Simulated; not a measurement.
# Mn3ZnN, HSE06: a self-consistent calculation at fixed positions

Program: an electronic-structure code (development build), plane waves with its own PAW datasets. The cell is strained, with displaced atoms. It was generated, and needn't be a real material.

## Input

Lengths are in Å, energies in eV and positions fractional. Keys for the starting density, mixing and convergence are left out.

```yaml
crystal:
  lattice:
    - [3.847491, 0.012082, -0.002656]
    - [0.012082, 3.901363, 0.083714]
    - [-0.002656, 0.083714, 3.884409]
  atoms:
    - { symbol: Mn, position: [0.978101, 0.551874, 0.51085], spin: 4.5 }
    - { symbol: Mn, position: [0.597608, 0.027647, 0.51452], spin: -4.5 }
    - { symbol: Mn, position: [0.520811, 0.482798, 0.077663], spin: 4.5 }
    - { symbol: Zn, position: [0.990281, 0.956367, 0.907557], spin: 0.0 }
    - { symbol: "N", position: [0.438959, 0.54783, 0.516408], spin: 0.0 }
kpoints:
  mp_grid: { grid: [5, 5, 5], shift: [0, 0, 0] }
magnetization:
  spin_polarized: true
scf:
  occupations: { method: cold, width: 0.0444 }
hamiltonian:
  pseudopotentials: { kind: paw }
  xc: hse06
basis:
  ecutwfc: 420
```

## Result

- Free energy: -15394.5828 eV per cell, -3078.9166 eV per atom (its zero depends on the PAW datasets)
- Energy extrapolated to zero smearing: -15394.5830 eV per cell
- Valence electrons: 62
- k-points at the start of the run: 63
- Spin: collinear
- Total spin moment of the cell: about 3.3 μB

Electrons near each atom are the smooth valence density's integral over a sphere (radii in Å: Mn 1.40, Zn 1.40, N 1.02). The spheres may overlap, only waves up to 11 Å⁻¹ are summed, and the values aren't ionic charges. The spin moments are the program's own, from other spheres that don't overlap.

| Atom | Electrons | Spin moment, μB |
|---|---|---|
| Mn 1 | 15.35 | 2.85 |
| Mn 2 | 15.01 | -3.29 |
| Mn 3 | 15.06 | 3.08 |
| Zn 4 | 11.81 | -0.02 |
| N 5 | 5.32 | -0.04 |

Long-wave Fourier components of the smooth valence density, as its integral over the cell times exp(-iG·r), in electrons:

| h k l | d, Å | Re | Im |
|---|---|---|---|
| 0 1 0 | 3.899 | -5.86 | 4.24 |
| 0 0 1 | 3.882 | -9.07 | 1.98 |
| 1 0 0 | 3.847 | -3.71 | 9.11 |
| 0 1 1 | 2.812 | -1.39 | 7.39 |
| 1 1 0 | 2.747 | 3.95 | 11.6 |
| 1 0 -1 | 2.735 | -0.54 | -12.8 |
| 1 0 1 | 2.730 | -0.90 | 4.42 |
| 1 -1 0 | 2.730 | 2.16 | -2.15 |
| 0 1 -1 | 2.693 | 2.33 | -10.2 |
| 1 1 1 | 2.274 | 22.6 | -7.18 |
| 1 -1 -1 | 2.267 | 26.5 | -3.37 |
| 1 1 -1 | 2.212 | 26.2 | -4.71 |
| 1 -1 1 | 2.201 | 25.1 | -5.34 |
| 0 2 0 | 1.949 | 26.8 | -3.23 |

This state isn't known to be the ground state.
